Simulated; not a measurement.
# RbOHBr, r2SCAN: a self-consistent calculation at fixed positions

Program: an electronic-structure code (development build), plane waves with its own PAW datasets. The system is an isolated atom, molecule or cluster in a periodic box.

## Input

Lengths are in Å, energies in eV and positions fractional. Keys for the starting density, mixing and convergence are left out.

```yaml
crystal:
  lattice:
    - [14.173869, 0.0, 0.0]
    - [0.0, 14.173869, 0.0]
    - [0.0, 0.0, 14.173869]
  atoms:
    - { symbol: Rb, position: [0.5, 0.5, 0.5] }
    - { symbol: O, position: [0.5, 0.5, 0.700868395] }
    - { symbol: H, position: [0.5, 0.562086085, 0.729794866] }
    - { symbol: Br, position: [0.5, 0.5, 0.281809653] }
kpoints:
  mp_grid: { grid: [1, 1, 1], shift: [0.0, 0.0, 0.0] }
magnetization:
  spin_polarized: false
scf:
  occupations: { method: fermi_dirac }
  lower_state_search: "off"
hamiltonian:
  pseudopotentials: { kind: paw }
  xc: r2scan
basis:
  ecutwfc: 500
```

## Result

- Free energy: -6654.8136 eV per cell, -1663.7034 eV per atom (its zero depends on the PAW datasets)
- Energy extrapolated to zero smearing: -6654.6636 eV per cell
- Valence electrons: 23
- k-points at the start of the run: 1
- Spin: not polarised

Electrons near each atom are the smooth valence density's integral over a sphere (radii in Å: Rb 1.40, O 0.95, H 0.66, Br 1.40). The spheres may overlap, only waves up to 11 Å⁻¹ are summed, and the values aren't ionic charges.

| Atom | Electrons |
|---|---|
| Rb 1 | 7.45 |
| O 2 | 5.64 |
| H 3 | 1.05 |
| Br 4 | 5.95 |

Long-wave Fourier components of the smooth valence density, as its integral over the cell times exp(-iG·r), in electrons:

| h k l | d, Å | Re | Im |
|---|---|---|---|
| 0 0 1 | 14.174 | -11.5 | -0.09 |
| 0 1 0 | 14.174 | -22.2 | 0.27 |
| 1 0 0 | 14.174 | -22.3 | 0.00 |
| 0 1 1 | 10.022 | 10.9 | -0.09 |
| 0 1 -1 | 10.022 | 11.4 | -0.01 |
| 1 0 1 | 10.022 | 11.1 | -0.08 |
| 1 0 -1 | 10.022 | 11.1 | 0.08 |
| 1 1 0 | 10.022 | 21.6 | -0.27 |
| 1 -1 0 | 10.022 | 21.6 | 0.27 |
| 1 1 1 | 8.183 | -10.5 | 0.25 |
| 1 1 -1 | 8.183 | -11.0 | -0.16 |
| 1 -1 1 | 8.183 | -11.0 | 0.16 |
| 1 -1 -1 | 8.183 | -10.5 | -0.25 |
| 0 0 2 | 7.087 | -4.20 | -1.23 |

This state isn't known to be the ground state.
